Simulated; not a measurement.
# CaPb3, a composed functional: a self-consistent calculation at fixed positions

Program: an electronic-structure code (development build), plane waves with its own PAW datasets. The cell matches entry 5910096 of the Crystallography Open Database, at 1.039 times its volume per atom.

## Input

Lengths are in Å, energies in eV and positions fractional. Keys for the starting density, mixing and convergence are left out.

```yaml
crystal:
  lattice:
    - [4.954443, 0.0, 0.0]
    - [0.0, 4.954443, 0.0]
    - [0.0, 0.0, 4.954443]
  atoms:
    - { symbol: Ca, position: [0.0, 0.0, 0.0] }
    - { symbol: Pb, position: [0.0, 0.5, 0.5] }
    - { symbol: Pb, position: [0.5, 0.0, 0.5] }
    - { symbol: Pb, position: [0.5, 0.5, 0.0] }
kpoints:
  mp_grid: { grid: [4, 4, 4], shift: [0.5, 0.5, 0.5] }
magnetization:
  spin_polarized: false
scf:
  occupations: { method: fermi_dirac }
  lower_state_search: "off"
hamiltonian:
  pseudopotentials: { kind: paw }
  xc: { exchange: rpbe, correlation: lyp }
basis:
  ecutwfc: 420
```

## Result

- Free energy: -37542.0224 eV per cell, -9385.5056 eV per atom (its zero depends on the PAW datasets)
- Energy extrapolated to zero smearing: -37541.9874 eV per cell
- Valence electrons: 52
- k-points at the start of the run: 4
- Spin: not polarised

Electrons near each atom are the smooth valence density's integral over a sphere (radii in Å: Ca 1.40, Pb 1.40). The spheres may overlap, only waves up to 11 Å⁻¹ are summed, and the values aren't ionic charges.

| Atom | Electrons |
|---|---|
| Ca 1 | 8.41 |
| Pb 2 | 12.04 |
| Pb 3 | 12.04 |
| Pb 4 | 12.04 |

Long-wave Fourier components of the smooth valence density, as its integral over the cell times exp(-iG·r), in electrons:

| h k l | d, Å | Re | Im |
|---|---|---|---|
| 0 0 1 | 4.954 | -3.19 | 0.00 |
| 0 1 0 | 4.954 | -3.19 | 0.00 |
| 1 0 0 | 4.954 | -3.19 | 0.00 |
| 0 1 1 | 3.503 | -2.45 | 0.00 |
| 0 1 -1 | 3.503 | -2.45 | 0.00 |
| 1 0 1 | 3.503 | -2.45 | 0.00 |
| 1 0 -1 | 3.503 | -2.45 | 0.00 |
| 1 1 0 | 3.503 | -2.45 | 0.00 |
| 1 -1 0 | 3.503 | -2.45 | 0.00 |
| 1 1 1 | 2.860 | 26.6 | 0.00 |
| 1 1 -1 | 2.860 | 26.6 | 0.00 |
| 1 -1 1 | 2.860 | 26.6 | 0.00 |
| 1 -1 -1 | 2.860 | 26.6 | 0.00 |
| 0 0 2 | 2.477 | 22.4 | 0.00 |

This state isn't known to be the ground state.
